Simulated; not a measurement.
# I4GaAu, a composed functional: a self-consistent calculation at fixed positions

Program: an electronic-structure code (development build), plane waves with its own PAW datasets. The cell is a known structure type with other elements put in, at an estimated volume. It was generated, and needn't be a real material.

## Input

Lengths are in Å, energies in eV and positions fractional. Keys for the starting density, mixing and convergence are left out.

```yaml
crystal:
  lattice:
    - [0.0, 6.197554, 0.0]
    - [6.197554, 0.0, 0.0]
    - [3.098777, 3.098777, -5.818874]
  atoms:
    - { symbol: I, position: [0.63705, 0.62495, 0.24778] }
    - { symbol: I, position: [0.37505, 0.88483, 0.75222] }
    - { symbol: I, position: [0.11517, 0.12727, 0.24778] }
    - { symbol: I, position: [0.87273, 0.36295, 0.75222] }
    - { symbol: Ga, position: [0.75, 0.25, 0.5] }
    - { symbol: Au, position: [0.5, 0.5, 0.0] }
kpoints:
  mp_grid: { grid: [2, 2, 2], shift: [0, 0, 0] }
magnetization:
  spin_polarized: false
scf:
  occupations: { method: fermi_dirac }
hamiltonian:
  pseudopotentials: { kind: paw }
  xc:
    exchange: pbe
    correlation: pbe
    exx: [{ coeff: 0.251, omega: 1.17 }, { coeff: 0.043 }]
basis:
  ecutwfc: 420
```

## Result

The hybrid ran on the mesh above. Its free energy and density were then corrected to a 4×4×3 mesh, by adding the change that a PBE run showed between the two meshes.

- Free energy: -47003.2384 eV per cell, -7833.8731 eV per atom (its zero depends on the PAW datasets)
- Valence electrons: 100
- k-points at the start of the run: 4
- Spin: not polarised

Electrons near each atom are the smooth valence density's integral over a sphere (radii in Å: I 1.40, Ga 1.40, Au 1.40). The spheres may overlap, only waves up to 11 Å⁻¹ are summed, and the values aren't ionic charges.

| Atom | Electrons |
|---|---|
| I 1 | 15.14 |
| I 2 | 15.14 |
| I 3 | 15.14 |
| I 4 | 15.14 |
| Ga 5 | 11.98 |
| Au 6 | 17.95 |

Long-wave Fourier components of the smooth valence density, as its integral over the cell times exp(-iG·r), in electrons:

| h k l | d, Å | Re | Im |
|---|---|---|---|
| 0 0 1 | 5.819 | 5.86 | 0.00 |
| 0 1 0 | 5.470 | -15.0 | -12.8 |
| 0 1 1 | 5.470 | -15.0 | 12.8 |
| 1 0 0 | 5.470 | -15.0 | 12.8 |
| 1 0 1 | 5.470 | -15.0 | -12.8 |
| 1 1 1 | 4.382 | 4.44 | 0.00 |
| 1 -1 0 | 4.382 | 4.44 | 0.00 |
| 1 1 0 | 3.501 | 23.0 | -45.4 |
| 1 1 2 | 3.501 | 23.0 | 45.4 |
| 1 -1 1 | 3.501 | 23.0 | -45.4 |
| 1 -1 -1 | 3.501 | 23.0 | 45.4 |
| 0 1 2 | 3.288 | -13.5 | -8.05 |
| 0 1 -1 | 3.288 | -13.5 | 8.05 |
| 1 0 2 | 3.288 | -13.5 | 8.05 |

This state isn't known to be the ground state.
